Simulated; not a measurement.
# PtTl, r2SCAN: a self-consistent calculation at fixed positions

Program: an electronic-structure code (development build), plane waves with its own PAW datasets. The cell is a known structure type with other elements put in, at an estimated volume. It was generated, and needn't be a real material.

## Input

Lengths are in Å, energies in eV and positions fractional. Keys for the starting density, mixing and convergence are left out.

```yaml
crystal:
  lattice:
    - [3.412979, 0.0, 0.0]
    - [0.0, 3.412979, 0.0]
    - [0.0, 0.0, 4.020897]
  atoms:
    - { symbol: Pt, position: [0.0, 0.0, 0.0] }
    - { symbol: Tl, position: [0.5, 0.5, 0.5] }
kpoints:
  mp_grid: { grid: [5, 5, 5], shift: [0.0, 0.0, 0.0] }
magnetization:
  spin_polarized: false
scf:
  occupations: { method: fermi_dirac }
  lower_state_search: "off"
hamiltonian:
  pseudopotentials: { kind: paw }
  xc: r2scan
basis:
  ecutwfc: 500
```

## Result

- Free energy: -23994.6931 eV per cell, -11997.3465 eV per atom (its zero depends on the PAW datasets)
- Energy extrapolated to zero smearing: -23994.6651 eV per cell
- Valence electrons: 31
- k-points at the start of the run: 18
- Spin: not polarised

Electrons near each atom are the smooth valence density's integral over a sphere (radii in Å: Pt 1.40, Tl 1.40). The spheres may overlap, only waves up to 11 Å⁻¹ are summed, and the values aren't ionic charges.

| Atom | Electrons |
|---|---|
| Pt 1 | 16.71 |
| Tl 2 | 11.19 |

Long-wave Fourier components of the smooth valence density, as its integral over the cell times exp(-iG·r), in electrons:

| h k l | d, Å | Re | Im |
|---|---|---|---|
| 0 0 1 | 4.021 | 4.64 | 0.00 |
| 0 1 0 | 3.413 | 4.31 | 0.00 |
| 1 0 0 | 3.413 | 4.31 | 0.00 |
| 0 1 1 | 2.602 | 15.2 | 0.00 |
| 0 1 -1 | 2.602 | 15.2 | 0.00 |
| 1 0 1 | 2.602 | 15.2 | 0.00 |
| 1 0 -1 | 2.602 | 15.2 | 0.00 |
| 1 1 0 | 2.413 | 13.8 | 0.00 |
| 1 -1 0 | 2.413 | 13.8 | 0.00 |
| 1 1 1 | 2.069 | 2.70 | 0.00 |
| 1 1 -1 | 2.069 | 2.70 | 0.00 |
| 1 -1 1 | 2.069 | 2.70 | 0.00 |
| 1 -1 -1 | 2.069 | 2.70 | 0.00 |
| 0 0 2 | 2.010 | 10.3 | 0.00 |

This state isn't known to be the ground state.
